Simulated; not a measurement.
# CrN2Br2, B3LYP5: a self-consistent calculation at fixed positions

Program: an electronic-structure code (development build), plane waves with its own PAW datasets. The cell is a known structure type with other elements put in, at an estimated volume. It was generated, and needn't be a real material.

## Input

Lengths are in Å, energies in eV and positions fractional. Keys for the starting density, mixing and convergence are left out.

```yaml
crystal:
  lattice:
    - [-4.00701135, 0.0, 0.0]
    - [0.0, -4.14769345, 4.14769345]
    - [0.0, 4.14769345, 4.14769345]
  atoms:
    - { symbol: Cr, position: [0.0, 0.0, 0.0], spin: 3.0 }
    - { symbol: "N", position: [0.0, 0.75, 0.25] }
    - { symbol: "N", position: [0.0, 0.25, 0.75] }
    - { symbol: Br, position: [0.5, 0.233, 0.233] }
    - { symbol: Br, position: [0.5, 0.767, 0.767] }
kpoints:
  mp_grid: { grid: [5, 3, 3], shift: [0, 0, 0] }
magnetization:
  spin_polarized: true
scf:
  occupations: { method: fermi_dirac }
hamiltonian:
  pseudopotentials: { kind: paw }
  xc: b3lyp5
basis:
  ecutwfc: 420
```

## Result

- Free energy: -9725.3812 eV per cell, -1945.0762 eV per atom (its zero depends on the PAW datasets)
- Energy extrapolated to zero smearing: -9725.3812 eV per cell
- Valence electrons: 38
- k-points at the start of the run: 12
- Spin: collinear
- Total spin moment of the cell: about -2.0 μB

Electrons near each atom are the smooth valence density's integral over a sphere (radii in Å: Cr 1.40, N 1.02, Br 1.40). The spheres may overlap, only waves up to 11 Å⁻¹ are summed, and the values aren't ionic charges. The spin moments are the program's own, from other spheres that don't overlap.

| Atom | Electrons | Spin moment, μB |
|---|---|---|
| Cr 1 | 12.93 | 2.79 |
| N 2 | 4.19 | -1.93 |
| N 3 | 4.19 | -1.93 |
| Br 4 | 5.99 | -0.19 |
| Br 5 | 5.99 | -0.19 |

Long-wave Fourier components of the smooth valence density, as its integral over the cell times exp(-iG·r), in electrons:

| h k l | d, Å | Re | Im |
|---|---|---|---|
| 0 0 1 | 5.866 | 13.3 | 0.00 |
| 0 1 0 | 5.866 | 13.3 | 0.00 |
| 0 1 1 | 4.148 | 10.1 | 0.00 |
| 0 1 -1 | 4.148 | 11.7 | 0.00 |
| 1 0 0 | 4.007 | 9.87 | 0.00 |
| 1 0 1 | 3.309 | 9.06 | 0.00 |
| 1 0 -1 | 3.309 | 9.06 | 0.00 |
| 1 1 0 | 3.309 | 9.06 | 0.00 |
| 1 -1 0 | 3.309 | 9.06 | 0.00 |
| 0 0 2 | 2.933 | -2.37 | 0.00 |
| 0 2 0 | 2.933 | -2.37 | 0.00 |
| 1 1 1 | 2.882 | 20.5 | 0.00 |
| 1 1 -1 | 2.882 | -2.37 | 0.00 |
| 1 -1 1 | 2.882 | -2.37 | 0.00 |

This state isn't known to be the ground state. A hybrid can settle in a wrong state on a partly filled d or f shell, so these values are doubtful.
